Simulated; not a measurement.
# EuGeS4Li2, a composed functional: a self-consistent calculation at fixed positions

Program: an electronic-structure code (development build), plane waves with its own PAW datasets. The cell is a crystal's, with a point defect. It was generated, and needn't be a real material.

## Input

Lengths are in Å, energies in eV and positions fractional. Keys for the starting density, mixing and convergence are left out.

```yaml
crystal:
  lattice:
    - [-3.219975, 3.309235, 3.80369]
    - [3.25494, -3.329212, 3.850413]
    - [3.148051, 3.257289, -3.820679]
  atoms:
    - { symbol: Eu, position: [0.985161, 0.981218, 0.981264], spin: 7.0 }
    - { symbol: Ge, position: [0.495048, 0.482674, 0.014002] }
    - { symbol: S, position: [0.455678, 0.459459, 0.597171] }
    - { symbol: Li, position: [0.544513, 0.103299, 0.944225] }
    - { symbol: S, position: [0.868422, 0.850985, 0.367523] }
    - { symbol: S, position: [0.11933, 0.49718, 0.928076] }
    - { symbol: S, position: [0.764499, 0.226571, 0.503355] }
    - { symbol: Li, position: [0.260407, 0.756301, 0.509361] }
kpoints:
  mp_grid: { grid: [4, 4, 4], shift: [0.0, 0.5, 0.0] }
magnetization:
  spin_polarized: true
scf:
  occupations: { method: fermi_dirac, width: 0.0118 }
hamiltonian:
  pseudopotentials: { kind: paw }
  xc: { exchange: r2scan, correlation: pbe }
total_charge: -1
basis:
  ecutwfc: 500
```

## Result

- Free energy: -17109.3417 eV per cell, -2138.6677 eV per atom (its zero depends on the PAW datasets)
- Energy extrapolated to zero smearing: -17109.3414 eV per cell
- Valence electrons: 62
- k-points at the start of the run: 32
- Spin: collinear
- Total spin moment of the cell: about 7.9 μB

Electrons near each atom are the smooth valence density's integral over a sphere (radii in Å: Eu 1.40, Ge 1.40, S 1.32, Li 1.40). The spheres may overlap, only waves up to 11 Å⁻¹ are summed, and the values aren't ionic charges. The spin moments are the program's own, from other spheres that don't overlap.

| Atom | Electrons | Spin moment, μB |
|---|---|---|
| Eu 1 | 14.87 | 6.92 |
| Ge 2 | 13.49 | 0.00 |
| S 3 | 5.45 | 0.01 |
| Li 4 | 2.96 | 0.07 |
| S 5 | 5.57 | 0.01 |
| S 6 | 5.71 | -0.03 |
| S 7 | 5.45 | 0.02 |
| Li 8 | 2.76 | 0.03 |

Long-wave Fourier components of the smooth valence density, as its integral over the cell times exp(-iG·r), in electrons:

| h k l | d, Å | Re | Im |
|---|---|---|---|
| 0 1 -1 | 4.996 | -3.32 | 2.56 |
| 1 0 0 | 4.971 | 1.19 | 2.60 |
| 0 1 0 | 4.933 | -2.21 | -0.87 |
| 1 0 -1 | 4.888 | -0.79 | -3.07 |
| 1 -1 0 | 4.635 | 21.5 | 1.52 |
| 0 0 1 | 4.534 | 17.5 | 2.54 |
| 1 1 -1 | 3.827 | 10.8 | 2.52 |
| 1 -1 1 | 3.283 | 16.0 | -2.27 |
| 1 -1 -1 | 3.201 | 17.9 | 1.19 |
| 0 2 -1 | 2.966 | 22.6 | -2.48 |
| 2 0 -1 | 2.936 | 20.7 | -6.36 |
| 1 1 0 | 2.929 | 21.7 | 10.5 |
| 1 1 -2 | 2.920 | 25.0 | 10.2 |
| 1 -2 1 | 2.759 | 2.22 | -0.80 |

This state isn't known to be the ground state.
